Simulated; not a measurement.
# Pd3Ti, RPBE +U: a self-consistent calculation at fixed positions

Program: an electronic-structure code (development build), plane waves with its own PAW datasets. The cell is a known structure type with other elements put in, then strained and with its atoms displaced. It was generated, and needn't be a real material.

## Input

Lengths are in Å, energies in eV and positions fractional. Keys for the starting density, mixing and convergence are left out.

```yaml
crystal:
  lattice:
    - [3.948774, -0.040226, 0.008924]
    - [-0.040226, 3.933618, 0.001555]
    - [0.008924, 0.001555, 3.808964]
  atoms:
    - { symbol: Pd, position: [0.990178, 0.515389, 0.472439] }
    - { symbol: Pd, position: [0.508932, 0.024198, 0.48359] }
    - { symbol: Pd, position: [0.494296, 0.548967, 0.961269] }
    - { symbol: Ti, position: [0.073996, 0.971076, 0.018915] }
kpoints:
  mp_grid: { grid: [5, 5, 5], shift: [0.5, 0.5, 0.5] }
magnetization:
  spin_polarized: false
scf:
  occupations: { method: fermi_dirac, width: 0.0413 }
  lower_state_search: "off"
hamiltonian:
  pseudopotentials: { kind: paw }
  xc: rpbe
  hubbard:
    projectors: all-electron-ortho-atomic
    sites:
      - { species: Pd, l: d, u_eff: 0.62 }
      - { species: Ti, l: d, u_eff: 1.49 }
basis:
  ecutwfc: 420
```

## Result

- Free energy: -23445.6280 eV per cell, -5861.4070 eV per atom (its zero depends on the PAW datasets)
- Energy extrapolated to zero smearing: -23445.6241 eV per cell
- Valence electrons: 66
- k-points at the start of the run: 63
- Spin: not polarised

Electrons near each atom are the smooth valence density's integral over a sphere (radii in Å: Pd 1.40, Ti 1.40). The spheres may overlap, only waves up to 11 Å⁻¹ are summed, and the values aren't ionic charges.

| Atom | Electrons |
|---|---|
| Pd 1 | 17.51 |
| Pd 2 | 17.54 |
| Pd 3 | 17.56 |
| Ti 4 | 11.06 |

Eigenvalues of the Hubbard occupation matrices (for one spin):

- Pd 1 4d: 0.92 0.94 0.94 0.95 0.95
- Pd 2 4d: 0.92 0.94 0.94 0.95 0.95
- Pd 3 4d: 0.91 0.93 0.94 0.95 0.95
- Ti 4 3d: 0.23 0.24 0.30 0.33 0.34

Long-wave Fourier components of the smooth valence density, as its integral over the cell times exp(-iG·r), in electrons:

| h k l | d, Å | Re | Im |
|---|---|---|---|
| 1 0 0 | 3.948 | -6.13 | -2.81 |
| 0 1 0 | 3.933 | -4.79 | 5.05 |
| 0 0 1 | 3.809 | -5.32 | -1.52 |
| 1 -1 0 | 2.815 | -6.07 | -3.24 |
| 1 1 0 | 2.758 | -4.58 | -2.17 |
| 1 0 1 | 2.748 | -4.53 | -8.72 |
| 0 1 1 | 2.737 | -4.11 | 2.49 |
| 0 1 -1 | 2.735 | -2.84 | 7.50 |
| 1 0 -1 | 2.735 | -4.34 | -0.56 |
| 1 -1 1 | 2.267 | 28.1 | 5.62 |
| 1 -1 -1 | 2.261 | 30.9 | -2.09 |
| 1 1 1 | 2.238 | 30.8 | -2.10 |
| 1 1 -1 | 2.230 | 29.4 | -9.52 |
| 2 0 0 | 1.974 | 24.4 | -3.14 |

This state isn't known to be the ground state.
